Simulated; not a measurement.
# Sr2Fe2O4, r2SCAN: a self-consistent calculation at fixed positions

Program: an electronic-structure code (development build), plane waves with its own PAW datasets. The cell matches entry 4124111 of the Crystallography Open Database, at 1.049 times its volume per atom.

## Input

Lengths are in Å, energies in eV and positions fractional. Keys for the starting density, mixing and convergence are left out.

```yaml
crystal:
  lattice:
    - [8.1097327, 0.0, 0.0]
    - [0.0, 4.05486635, 0.0]
    - [0.0, 0.0, 3.53035405]
  atoms:
    - { symbol: Sr, position: [0.25, 0.5, 0.5] }
    - { symbol: Sr, position: [0.75, 0.5, 0.5] }
    - { symbol: Fe, position: [0.0, 0.0, 0.0], spin: 4.0 }
    - { symbol: Fe, position: [0.5, 0.0, 0.0], spin: -4.0 }
    - { symbol: O, position: [0.25, 0.0, 0.0] }
    - { symbol: O, position: [0.75, 0.0, 0.0] }
    - { symbol: O, position: [0.0, 0.5, 0.0] }
    - { symbol: O, position: [0.5, 0.5, 0.0] }
kpoints:
  mp_grid: { grid: [3, 5, 5], shift: [0.5, 0.0, 0.0] }
magnetization:
  spin_polarized: true
scf:
  occupations: { method: fermi_dirac }
hamiltonian:
  pseudopotentials: { kind: paw }
  xc: r2scan
basis:
  ecutwfc: 500
```

## Result

- Free energy: -18363.5675 eV per cell, -2295.4459 eV per atom (its zero depends on the PAW datasets)
- Energy extrapolated to zero smearing: -18363.5647 eV per cell
- Valence electrons: 76
- k-points at the start of the run: 18
- Spin: collinear
- Total spin moment of the cell: about 0.0 μB

Electrons near each atom are the smooth valence density's integral over a sphere (radii in Å: Sr 1.40, Fe 1.40, O 0.95). The spheres may overlap, only waves up to 11 Å⁻¹ are summed, and the values aren't ionic charges. The spin moments are the program's own, from other spheres that don't overlap.

| Atom | Electrons | Spin moment, μB |
|---|---|---|
| Sr 1 | 8.07 | 0.00 |
| Sr 2 | 8.07 | 0.00 |
| Fe 3 | 15.54 | 3.38 |
| Fe 4 | 15.54 | -3.38 |
| O 5 | 5.69 | 0.00 |
| O 6 | 5.69 | 0.00 |
| O 7 | 5.70 | 0.16 |
| O 8 | 5.70 | -0.16 |

Long-wave Fourier components of the smooth valence density, as its integral over the cell times exp(-iG·r), in electrons:

| h k l | d, Å | Re | Im |
|---|---|---|---|
| 0 1 0 | 4.055 | 13.3 | 0.00 |
| 2 0 0 | 4.055 | 13.3 | 0.00 |
| 0 0 1 | 3.530 | 33.2 | 0.00 |
| 2 1 0 | 2.867 | 13.2 | 0.00 |
| 2 -1 0 | 2.867 | 13.2 | 0.00 |
| 0 1 1 | 2.663 | 28.9 | 0.00 |
| 0 1 -1 | 2.663 | 28.9 | 0.00 |
| 2 0 1 | 2.663 | 28.9 | 0.00 |
| 2 0 -1 | 2.663 | 28.9 | 0.00 |
| 2 1 1 | 2.226 | -1.37 | 0.00 |
| 2 1 -1 | 2.226 | -1.37 | 0.00 |
| 2 -1 1 | 2.226 | -1.37 | 0.00 |
| 2 -1 -1 | 2.226 | -1.37 | 0.00 |
| 0 2 0 | 2.027 | 34.4 | 0.00 |

This state isn't known to be the ground state.
